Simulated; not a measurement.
# Fe6Ag2Br6, a composed functional: a self-consistent calculation at fixed positions

Program: an electronic-structure code (development build), plane waves with its own PAW datasets. The cell is a known structure type with other elements put in, then strained and with its atoms displaced. It was generated, and needn't be a real material.

## Input

Lengths are in Å, energies in eV and positions fractional. Keys for the starting density, mixing and convergence are left out.

```yaml
crystal:
  lattice:
    - [9.129009, -0.07175, 0.01851]
    - [-4.626642, 7.845657, -0.00197]
    - [0.00836, 0.003799, 4.089706]
  atoms:
    - { symbol: Fe, position: [0.1768, 0.150464, 0.203496] }
    - { symbol: Fe, position: [0.043825, 0.194647, 0.767834] }
    - { symbol: Fe, position: [0.860417, 0.02709, 0.229915] }
    - { symbol: Fe, position: [0.850977, 0.846829, 0.744123] }
    - { symbol: Fe, position: [0.994991, 0.818372, 0.271588] }
    - { symbol: Fe, position: [0.123017, 0.948754, 0.747237] }
    - { symbol: Ag, position: [0.677872, 0.344513, 0.217847] }
    - { symbol: Ag, position: [0.341634, 0.65889, 0.785352] }
    - { symbol: Br, position: [0.071688, 0.381203, 0.271104] }
    - { symbol: Br, position: [0.684473, 0.019447, 0.785518] }
    - { symbol: Br, position: [0.632241, 0.70487, 0.263853] }
    - { symbol: Br, position: [0.954621, 0.620679, 0.732615] }
    - { symbol: Br, position: [0.306292, 0.949019, 0.300491] }
    - { symbol: Br, position: [0.386009, 0.321397, 0.714533] }
kpoints:
  mp_grid: { grid: [3, 3, 5], shift: [0.5, 0.0, 0.5] }
magnetization:
  spin_polarized: false
scf:
  occupations: { method: fermi_dirac }
  lower_state_search: "off"
hamiltonian:
  pseudopotentials: { kind: paw }
  xc: { exchange: r2scan, correlation: pbe }
basis:
  ecutwfc: 500
```

## Result

- Free energy: -58863.6305 eV per cell, -4204.5450 eV per atom (its zero depends on the PAW datasets)
- Energy extrapolated to zero smearing: -58863.1819 eV per cell
- Valence electrons: 176
- k-points at the start of the run: 23
- Spin: not polarised

Electrons near each atom are the smooth valence density's integral over a sphere (radii in Å: Fe 1.40, Ag 1.40, Br 1.40). The spheres may overlap, only waves up to 11 Å⁻¹ are summed, and the values aren't ionic charges.

| Atom | Electrons |
|---|---|
| Fe 1 | 15.65 |
| Fe 2 | 15.63 |
| Fe 3 | 15.67 |
| Fe 4 | 15.81 |
| Fe 5 | 15.86 |
| Fe 6 | 16.01 |
| Ag 7 | 17.74 |
| Ag 8 | 17.76 |
| Br 9 | 6.15 |
| Br 10 | 6.17 |
| Br 11 | 6.14 |
| Br 12 | 6.18 |
| Br 13 | 6.19 |
| Br 14 | 6.11 |

Long-wave Fourier components of the smooth valence density, as its integral over the cell times exp(-iG·r), in electrons:

| h k l | d, Å | Re | Im |
|---|---|---|---|
| 1 -1 0 | 7.936 | 42.9 | -2.49 |
| 1 0 0 | 7.827 | 46.4 | -3.43 |
| 0 1 0 | 7.809 | 37.2 | 3.69 |
| 2 -1 0 | 4.564 | 37.2 | -8.99 |
| 1 -2 0 | 4.553 | 30.0 | -1.63 |
| 1 1 0 | 4.492 | 35.6 | 1.59 |
| 0 0 1 | 4.090 | 8.02 | 0.71 |
| 2 -2 0 | 3.968 | -20.3 | 0.85 |
| 2 0 0 | 3.913 | -4.15 | -3.66 |
| 0 2 0 | 3.905 | -13.8 | 7.53 |
| 1 -1 1 | 3.639 | -21.0 | 8.92 |
| 1 -1 -1 | 3.631 | 22.6 | 2.70 |
| 1 0 1 | 3.631 | 20.1 | 0.52 |
| 0 1 1 | 3.626 | -22.2 | -7.41 |

This state isn't known to be the ground state.
